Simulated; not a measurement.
# GdTl2Ru3, PBE: a self-consistent calculation at fixed positions

Program: an electronic-structure code (development build), plane waves with its own PAW datasets. The cell is a known structure type with other elements put in, then strained and with its atoms displaced. It was generated, and needn't be a real material.

## Input

Lengths are in Å, energies in eV and positions fractional. Keys for the starting density, mixing and convergence are left out.

```yaml
crystal:
  lattice:
    - [6.326947, -0.058657, -0.207348]
    - [-3.214272, 5.923597, 0.080513]
    - [-0.114149, -0.014723, 3.519417]
  atoms:
    - { symbol: Gd, position: [0.993001, 0.008337, 0.913025] }
    - { symbol: Tl, position: [0.333491, 0.666036, 0.99516] }
    - { symbol: Tl, position: [0.638934, 0.359459, 0.017087] }
    - { symbol: Ru, position: [0.500789, 0.038523, 0.530551] }
    - { symbol: Ru, position: [0.502907, 0.515409, 0.556436] }
    - { symbol: Ru, position: [0.028661, 0.503938, 0.506822] }
kpoints:
  mp_grid: { grid: [3, 3, 5], shift: [0.5, 0.0, 0.5] }
magnetization:
  spin_polarized: false
scf:
  occupations: { method: fermi_dirac }
  lower_state_search: "off"
hamiltonian:
  pseudopotentials: { kind: paw }
  xc: pbe
basis:
  ecutwfc: 420
```

## Result

- Free energy: -49842.1859 eV per cell, -8307.0310 eV per atom (its zero depends on the PAW datasets)
- Energy extrapolated to zero smearing: -49841.6314 eV per cell
- Valence electrons: 92
- k-points at the start of the run: 23
- Spin: not polarised

Electrons near each atom are the smooth valence density's integral over a sphere (radii in Å: Gd 1.40, Tl 1.40, Ru 1.40). The spheres may overlap, only waves up to 11 Å⁻¹ are summed, and the values aren't ionic charges.

| Atom | Electrons |
|---|---|
| Gd 1 | 15.69 |
| Tl 2 | 11.92 |
| Tl 3 | 11.94 |
| Ru 4 | 14.97 |
| Ru 5 | 15.49 |
| Ru 6 | 15.18 |

Long-wave Fourier components of the smooth valence density, as its integral over the cell times exp(-iG·r), in electrons:

| h k l | d, Å | Re | Im |
|---|---|---|---|
| 0 1 0 | 5.893 | -11.5 | -1.46 |
| 1 -1 0 | 5.610 | -5.61 | 0.20 |
| 1 0 0 | 5.525 | -11.2 | -2.53 |
| 0 0 1 | 3.514 | -6.02 | 12.0 |
| 1 -2 0 | 3.364 | 16.3 | -2.83 |
| 1 1 0 | 3.309 | 16.4 | 3.56 |
| 2 -1 0 | 3.158 | 14.5 | 10.1 |
| 1 -1 -1 | 3.052 | 15.5 | -6.64 |
| 1 0 -1 | 3.051 | 9.77 | 0.21 |
| 0 1 -1 | 3.030 | 11.1 | -2.51 |
| 0 1 1 | 3.006 | 10.3 | 5.22 |
| 0 2 0 | 2.947 | 32.8 | -7.13 |
| 1 -1 1 | 2.909 | 12.3 | 6.63 |
| 1 0 1 | 2.886 | 10.4 | 2.20 |

This state isn't known to be the ground state.
